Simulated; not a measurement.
# F6AgS, PBE: a self-consistent calculation at fixed positions

Program: an electronic-structure code (development build), plane waves with its own PAW datasets. The cell is a known structure type with other elements put in, at an estimated volume. It was generated, and needn't be a real material.

## Input

Lengths are in Å, energies in eV and positions fractional. Keys for the starting density, mixing and convergence are left out.

```yaml
crystal:
  lattice:
    - [5.097383, 0.0, 0.0]
    - [-2.477236, 4.509793, 0.0]
    - [0.0674, -2.689497, 4.816126]
  atoms:
    - { symbol: F, position: [0.2508, 0.8537, 0.7367] }
    - { symbol: F, position: [0.7492, 0.1463, 0.2633] }
    - { symbol: F, position: [0.5758, 0.4399, 0.7232] }
    - { symbol: F, position: [0.4242, 0.5601, 0.2768] }
    - { symbol: F, position: [0.8644, 0.1243, 0.7376] }
    - { symbol: F, position: [0.1356, 0.8757, 0.2624] }
    - { symbol: Ag, position: [0.0, 0.0, 0.0] }
    - { symbol: S, position: [0.5, 0.0, 0.5] }
kpoints:
  mp_grid: { grid: [4, 5, 4], shift: [0.5, 0.5, 0.0] }
magnetization:
  spin_polarized: false
scf:
  occupations: { method: cold, width: 0.0871 }
  lower_state_search: "off"
hamiltonian:
  pseudopotentials: { kind: paw }
  xc: pbe
basis:
  ecutwfc: 420
```

## Result

- Free energy: -13335.5591 eV per cell, -1666.9449 eV per atom (its zero depends on the PAW datasets)
- Energy extrapolated to zero smearing: -13335.5593 eV per cell
- Valence electrons: 67
- k-points at the start of the run: 40
- Spin: not polarised

Electrons near each atom are the smooth valence density's integral over a sphere (radii in Å: F 0.96, Ag 1.40, S 1.32). The spheres may overlap, only waves up to 11 Å⁻¹ are summed, and the values aren't ionic charges.

| Atom | Electrons |
|---|---|
| F 1 | 6.65 |
| F 2 | 6.65 |
| F 3 | 6.63 |
| F 4 | 6.63 |
| F 5 | 6.65 |
| F 6 | 6.65 |
| Ag 7 | 18.09 |
| S 8 | 5.39 |

Long-wave Fourier components of the smooth valence density, as its integral over the cell times exp(-iG·r), in electrons:

| h k l | d, Å | Re | Im |
|---|---|---|---|
| 0 0 1 | 4.816 | 7.70 | 0.00 |
| 1 0 0 | 4.327 | 8.71 | 0.00 |
| 1 -1 0 | 4.230 | 9.13 | 0.00 |
| 0 1 -1 | 4.218 | 8.84 | 0.00 |
| 0 1 0 | 3.937 | 22.3 | 0.00 |
| 1 -1 1 | 3.742 | 20.9 | 0.00 |
| 1 0 -1 | 3.710 | 20.7 | 0.00 |
| 1 0 1 | 2.882 | 13.0 | 0.00 |
| 1 -1 -1 | 2.811 | 9.80 | 0.00 |
| 0 1 -2 | 2.731 | 10.2 | 0.00 |
| 1 1 -1 | 2.602 | 3.52 | 0.00 |
| 1 -2 1 | 2.569 | -3.65 | 0.00 |
| 2 -1 0 | 2.548 | -3.26 | 0.00 |
| 0 1 1 | 2.508 | 12.5 | 0.00 |

This state isn't known to be the ground state.
